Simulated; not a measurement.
# Se4La2, a composed functional: a self-consistent calculation at fixed positions

Program: an electronic-structure code (development build), plane waves with its own PAW datasets. The cell is a known structure type with other elements put in, then strained and with its atoms displaced. It was generated, and needn't be a real material.

## Input

Lengths are in Å, energies in eV and positions fractional. Keys for the starting density, mixing and convergence are left out.

```yaml
crystal:
  lattice:
    - [4.270089, 0.006549, 0.009595]
    - [0.006549, 4.236887, -0.007058]
    - [0.019604, -0.014422, 8.733522]
  atoms:
    - { symbol: Se, position: [0.968743, 0.030615, 0.992434] }
    - { symbol: Se, position: [0.53982, 0.510455, 0.998626] }
    - { symbol: Se, position: [0.47746, 0.01126, 0.622028] }
    - { symbol: Se, position: [0.960537, 0.459887, 0.355221] }
    - { symbol: La, position: [0.496557, 0.996107, 0.24906] }
    - { symbol: La, position: [0.952955, 0.4796, 0.718464] }
kpoints:
  mp_grid: { grid: [4, 4, 2], shift: [0.0, 0.5, 0.5] }
magnetization:
  spin_polarized: false
scf:
  occupations: { method: fermi_dirac, width: 0.0756 }
  lower_state_search: "off"
hamiltonian:
  pseudopotentials: { kind: paw }
  xc:
    exchange: { pbe: { weight: 1.0, kappa: 0.885, mu: 0.2799 } }
    correlation: pbesol
basis:
  ecutwfc: 420
```

## Result

- Free energy: -34685.1511 eV per cell, -5780.8585 eV per atom (its zero depends on the PAW datasets)
- Energy extrapolated to zero smearing: -34685.1470 eV per cell
- Valence electrons: 86
- k-points at the start of the run: 16
- Spin: not polarised

Electrons near each atom are the smooth valence density's integral over a sphere (radii in Å: Se 1.40, La 1.40). The spheres may overlap, only waves up to 11 Å⁻¹ are summed, and the values aren't ionic charges.

| Atom | Electrons |
|---|---|
| Se 1 | 14.99 |
| Se 2 | 14.99 |
| Se 3 | 15.11 |
| Se 4 | 15.11 |
| La 5 | 8.19 |
| La 6 | 8.17 |

Long-wave Fourier components of the smooth valence density, as its integral over the cell times exp(-iG·r), in electrons:

| h k l | d, Å | Re | Im |
|---|---|---|---|
| 0 0 1 | 8.733 | 8.18 | -0.80 |
| 0 0 2 | 4.367 | 11.0 | -1.49 |
| 1 0 0 | 4.270 | -0.42 | 8.83 |
| 0 1 0 | 4.237 | 0.24 | -6.49 |
| 1 0 1 | 3.843 | 2.30 | -2.35 |
| 1 0 -1 | 3.829 | -1.29 | 11.4 |
| 0 1 -1 | 3.817 | 0.28 | -6.55 |
| 0 1 1 | 3.807 | -1.53 | 8.89 |
| 1 0 2 | 3.060 | -6.49 | 23.8 |
| 1 0 -2 | 3.046 | 1.52 | -17.7 |
| 0 1 -2 | 3.046 | 0.57 | 18.8 |
| 0 1 2 | 3.036 | 4.35 | -19.3 |
| 1 1 0 | 3.012 | -6.97 | -11.3 |
| 1 -1 0 | 3.003 | -8.83 | -0.79 |

This state isn't known to be the ground state.
